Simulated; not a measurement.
# LuBi2Pt4Br, r2SCAN: a self-consistent calculation at fixed positions

Program: an electronic-structure code (development build), plane waves with its own PAW datasets. The cell is a known structure type with other elements put in, at an estimated volume. It was generated, and needn't be a real material.

## Input

Lengths are in Å, energies in eV and positions fractional. Keys for the starting density, mixing and convergence are left out.

```yaml
crystal:
  lattice:
    - [4.028767, 0.0, 0.0]
    - [0.0, 4.028767, 0.0]
    - [0.0, 0.0, 9.566328]
  atoms:
    - { symbol: Lu, position: [0.0, 0.0, 0.0] }
    - { symbol: Bi, position: [0.5, 0.5, 0.7293] }
    - { symbol: Bi, position: [0.5, 0.5, 0.2707] }
    - { symbol: Pt, position: [0.5, 0.0, 0.854] }
    - { symbol: Pt, position: [0.0, 0.5, 0.854] }
    - { symbol: Pt, position: [0.5, 0.0, 0.146] }
    - { symbol: Pt, position: [0.0, 0.5, 0.146] }
    - { symbol: Br, position: [0.0, 0.0, 0.5] }
kpoints:
  mp_grid: { grid: [5, 5, 2], shift: [0.5, 0.5, 0.0] }
magnetization:
  spin_polarized: false
scf:
  occupations: { method: fermi_dirac }
  lower_state_search: "off"
hamiltonian:
  pseudopotentials: { kind: paw }
  xc: r2scan
basis:
  ecutwfc: 500
```

## Result

- Free energy: -92496.4774 eV per cell, -11562.0597 eV per atom (its zero depends on the PAW datasets)
- Energy extrapolated to zero smearing: -92496.3791 eV per cell
- Valence electrons: 134
- k-points at the start of the run: 12
- Spin: not polarised

Electrons near each atom are the smooth valence density's integral over a sphere (radii in Å: Lu 1.40, Bi 1.40, Pt 1.40, Br 1.40). The spheres may overlap, only waves up to 11 Å⁻¹ are summed, and the values aren't ionic charges.

| Atom | Electrons |
|---|---|
| Lu 1 | 24.38 |
| Bi 2 | 13.75 |
| Bi 3 | 13.75 |
| Pt 4 | 17.86 |
| Pt 5 | 17.86 |
| Pt 6 | 17.86 |
| Pt 7 | 17.86 |
| Br 8 | 6.04 |

Long-wave Fourier components of the smooth valence density, as its integral over the cell times exp(-iG·r), in electrons:

| h k l | d, Å | Re | Im |
|---|---|---|---|
| 0 0 1 | 9.566 | 55.2 | 0.00 |
| 0 0 2 | 4.783 | -10.7 | 0.00 |
| 0 1 0 | 4.029 | 4.06 | 0.00 |
| 1 0 0 | 4.029 | 4.06 | 0.00 |
| 0 1 1 | 3.713 | 17.8 | 0.00 |
| 0 1 -1 | 3.713 | 17.8 | 0.00 |
| 1 0 1 | 3.713 | 17.8 | 0.00 |
| 1 0 -1 | 3.713 | 17.8 | 0.00 |
| 0 0 3 | 3.189 | -21.5 | 0.00 |
| 0 1 2 | 3.081 | 36.2 | 0.00 |
| 0 1 -2 | 3.081 | 36.2 | 0.00 |
| 1 0 2 | 3.081 | 36.2 | 0.00 |
| 1 0 -2 | 3.081 | 36.2 | 0.00 |
| 1 1 0 | 2.849 | -7.27 | 0.00 |

This state isn't known to be the ground state.
